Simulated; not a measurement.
# Mn2Cl2, a composed functional: a self-consistent calculation at fixed positions

Program: an electronic-structure code (development build), plane waves with its own PAW datasets. The cell is a known structure type with other elements put in, at an estimated volume. It was generated, and needn't be a real material.

## Input

Lengths are in Å, energies in eV and positions fractional. Keys for the starting density, mixing and convergence are left out.

```yaml
crystal:
  lattice:
    - [3.94910335, 0.0, 0.0]
    - [-1.97455168, 3.42002817, 0.0]
    - [0.0, 0.0, 6.32901808]
  atoms:
    - { symbol: Mn, position: [0.66667, 0.33333, 0.0], spin: 4.5 }
    - { symbol: Mn, position: [0.33334, 0.66667, 0.5], spin: 4.5 }
    - { symbol: Cl, position: [0.66667, 0.33333, 0.345] }
    - { symbol: Cl, position: [0.33334, 0.66667, 0.845] }
kpoints:
  mp_grid: { grid: [3, 3, 2], shift: [0, 0, 0] }
magnetization:
  spin_polarized: true
scf:
  occupations: { method: fermi_dirac }
hamiltonian:
  pseudopotentials: { kind: paw }
  xc: { preset: r2scan0, exx: 0.103 }
basis:
  ecutwfc: 500
```

## Result

The hybrid ran on the mesh above. Its free energy and density were then corrected to a 5×5×3 mesh, by adding the change that an r2SCAN run showed between the two meshes.

- Free energy: -9975.0800 eV per cell, -2493.7700 eV per atom (its zero depends on the PAW datasets)
- Valence electrons: 44
- k-points at the start of the run: 6
- Spin: collinear
- Total spin moment of the cell: about 8.2 μB

Electrons near each atom are the smooth valence density's integral over a sphere (radii in Å: Mn 1.40, Cl 1.28). The spheres may overlap, only waves up to 11 Å⁻¹ are summed, and the values aren't ionic charges. The spin moments are the program's own, from other spheres that don't overlap.

| Atom | Electrons | Spin moment, μB |
|---|---|---|
| Mn 1 | 14.16 | 3.81 |
| Mn 2 | 14.16 | 3.81 |
| Cl 3 | 6.43 | 0.03 |
| Cl 4 | 6.43 | 0.03 |

Long-wave Fourier components of the smooth valence density, as its integral over the cell times exp(-iG·r), in electrons:

| h k l | d, Å | Re | Im |
|---|---|---|---|
| 0 1 0 | 3.420 | -15.1 | 0.00 |
| 1 -1 0 | 3.420 | -15.1 | 0.00 |
| 1 0 0 | 3.420 | -15.1 | 0.00 |
| 0 0 2 | 3.164 | 18.7 | 6.80 |
| 0 1 1 | 3.009 | -5.06 | -14.6 |
| 0 1 -1 | 3.009 | 5.06 | -14.6 |
| 1 0 1 | 3.009 | 5.06 | 14.6 |
| 1 0 -1 | 3.009 | -5.06 | 14.6 |
| 1 -1 1 | 3.009 | -5.06 | -14.6 |
| 1 -1 -1 | 3.009 | 5.06 | -14.6 |
| 0 1 2 | 2.323 | -7.88 | -2.05 |
| 0 1 -2 | 2.323 | -7.88 | 2.05 |
| 1 0 2 | 2.323 | -7.88 | -2.05 |
| 1 0 -2 | 2.323 | -7.88 | 2.05 |

This state isn't known to be the ground state.
